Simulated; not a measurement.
# Tl2Se4Al2, a composed functional: a self-consistent calculation at fixed positions

Program: an electronic-structure code (development build), plane waves with its own PAW datasets. The cell is strained, with displaced atoms. It was generated, and needn't be a real material.

## Input

Lengths are in Å, energies in eV and positions fractional. Keys for the starting density, mixing and convergence are left out.

```yaml
crystal:
  lattice:
    - [-0.091677, -0.052053, 6.321988]
    - [4.109899, -4.312553, 3.135525]
    - [4.232873, 4.343849, -3.253379]
  atoms:
    - { symbol: Tl, position: [0.246897, 0.947425, 0.958267] }
    - { symbol: Tl, position: [0.725218, 0.008131, 0.984089] }
    - { symbol: Se, position: [0.702079, 0.492242, 0.82703] }
    - { symbol: Se, position: [0.227375, 0.187813, 0.518848] }
    - { symbol: Se, position: [0.391317, 0.49671, 0.194989] }
    - { symbol: Se, position: [0.8141, 0.885965, 0.522434] }
    - { symbol: Al, position: [0.815382, 0.449046, 0.463974] }
    - { symbol: Al, position: [0.193696, 0.561694, 0.488719] }
kpoints:
  mp_grid: { grid: [2, 2, 2], shift: [0, 0, 0] }
magnetization:
  spin_polarized: false
scf:
  occupations: { method: fermi_dirac }
hamiltonian:
  pseudopotentials: { kind: paw }
  xc:
    exchange: pbe
    correlation: pbe
    exx: { coeff: 0.309, omega: 0.325 }
basis:
  ecutwfc: 420
```

## Result

The hybrid ran on the mesh above. Its free energy and density were then corrected to a 4×3×3 mesh, by adding the change that a PBE run showed between the two meshes.

- Free energy: -45860.4923 eV per cell, -5732.5615 eV per atom (its zero depends on the PAW datasets)
- Valence electrons: 96
- k-points at the start of the run: 8
- Spin: not polarised

Electrons near each atom are the smooth valence density's integral over a sphere (radii in Å: Tl 1.40, Se 1.40, Al 1.40). The spheres may overlap, only waves up to 11 Å⁻¹ are summed, and the values aren't ionic charges.

| Atom | Electrons |
|---|---|
| Tl 1 | 11.17 |
| Tl 2 | 11.16 |
| Se 3 | 14.87 |
| Se 4 | 15.10 |
| Se 5 | 15.03 |
| Se 6 | 14.94 |
| Al 7 | 2.10 |
| Al 8 | 1.90 |

Long-wave Fourier components of the smooth valence density, as its integral over the cell times exp(-iG·r), in electrons:

| h k l | d, Å | Re | Im |
|---|---|---|---|
| 0 0 1 | 6.009 | 0.54 | 6.27 |
| 0 1 0 | 5.967 | 4.88 | -1.81 |
| 1 1 -1 | 5.132 | 4.04 | -1.38 |
| 1 0 -1 | 5.107 | 2.92 | -2.80 |
| 1 0 0 | 5.055 | -7.71 | 3.40 |
| 1 1 0 | 4.969 | 1.45 | 2.55 |
| 0 1 -1 | 4.302 | -5.10 | -0.64 |
| 0 1 1 | 4.170 | -5.78 | 11.4 |
| 1 1 -2 | 3.318 | -38.5 | 4.42 |
| 1 0 -2 | 3.281 | 25.6 | -2.01 |
| 1 2 -1 | 3.266 | 35.6 | -11.6 |
| 1 -1 0 | 3.263 | 29.1 | -1.63 |
| 1 -1 -1 | 3.247 | -37.1 | -0.71 |
| 1 0 1 | 3.239 | -27.5 | 9.79 |

This state isn't known to be the ground state.
